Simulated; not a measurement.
# MgN2H2, a composed functional: a self-consistent calculation at fixed positions

Program: an electronic-structure code (development build), plane waves with its own PAW datasets. The cell is a known structure type with other elements put in, at an estimated volume. It was generated, and needn't be a real material.

## Input

Lengths are in Å, energies in eV and positions fractional. Keys for the starting density, mixing and convergence are left out.

```yaml
crystal:
  lattice:
    - [1.463203, 2.534338, 0.0]
    - [-1.463203, 2.534338, 0.0]
    - [0.0, 0.0, 5.038256]
  atoms:
    - { symbol: Mg, position: [0.0, 0.0, 0.0] }
    - { symbol: "N", position: [0.33333, 0.33334, 0.2759] }
    - { symbol: "N", position: [0.66667, 0.66666, 0.7241] }
    - { symbol: H, position: [0.33333, 0.33334, 0.622] }
    - { symbol: H, position: [0.66667, 0.66666, 0.378] }
kpoints:
  mp_grid: { grid: [7, 7, 4], shift: [0.0, 0.0, 0.0] }
magnetization:
  spin_polarized: false
scf:
  occupations: { method: gaussian, width: 0.0395 }
  lower_state_search: "off"
hamiltonian:
  pseudopotentials: { kind: paw }
  xc: { exchange: r2scan, correlation: pbe }
basis:
  ecutwfc: 500
```

## Result

- Free energy: -2722.4724 eV per cell, -544.4945 eV per atom (its zero depends on the PAW datasets)
- Energy extrapolated to zero smearing: -2722.4707 eV per cell
- Valence electrons: 22
- k-points at the start of the run: 28
- Spin: not polarised

Electrons near each atom are the smooth valence density's integral over a sphere (radii in Å: Mg 1.40, N 1.02, H 0.66). The spheres may overlap, only waves up to 11 Å⁻¹ are summed, and the values aren't ionic charges.

| Atom | Electrons |
|---|---|
| Mg 1 | 9.55 |
| N 2 | 4.62 |
| N 3 | 4.62 |
| H 4 | 0.43 |
| H 5 | 0.43 |

Long-wave Fourier components of the smooth valence density, as its integral over the cell times exp(-iG·r), in electrons:

| h k l | d, Å | Re | Im |
|---|---|---|---|
| 0 0 1 | 5.038 | 5.96 | 0.00 |
| 0 1 0 | 2.534 | 3.29 | 0.00 |
| 1 0 0 | 2.534 | 3.29 | 0.00 |
| 1 1 0 | 2.534 | 3.29 | 0.00 |
| 0 0 2 | 2.519 | 1.25 | 0.00 |
| 0 1 1 | 2.264 | 3.04 | 0.00 |
| 0 1 -1 | 2.264 | 10.6 | 0.00 |
| 1 0 1 | 2.264 | 3.04 | 0.00 |
| 1 0 -1 | 2.264 | 10.6 | 0.00 |
| 1 1 1 | 2.264 | 10.6 | 0.00 |
| 1 1 -1 | 2.264 | 3.04 | 0.00 |
| 0 1 2 | 1.787 | 7.26 | 0.00 |
| 0 1 -2 | 1.787 | 6.42 | 0.00 |
| 1 0 2 | 1.787 | 7.26 | 0.00 |

This state isn't known to be the ground state.
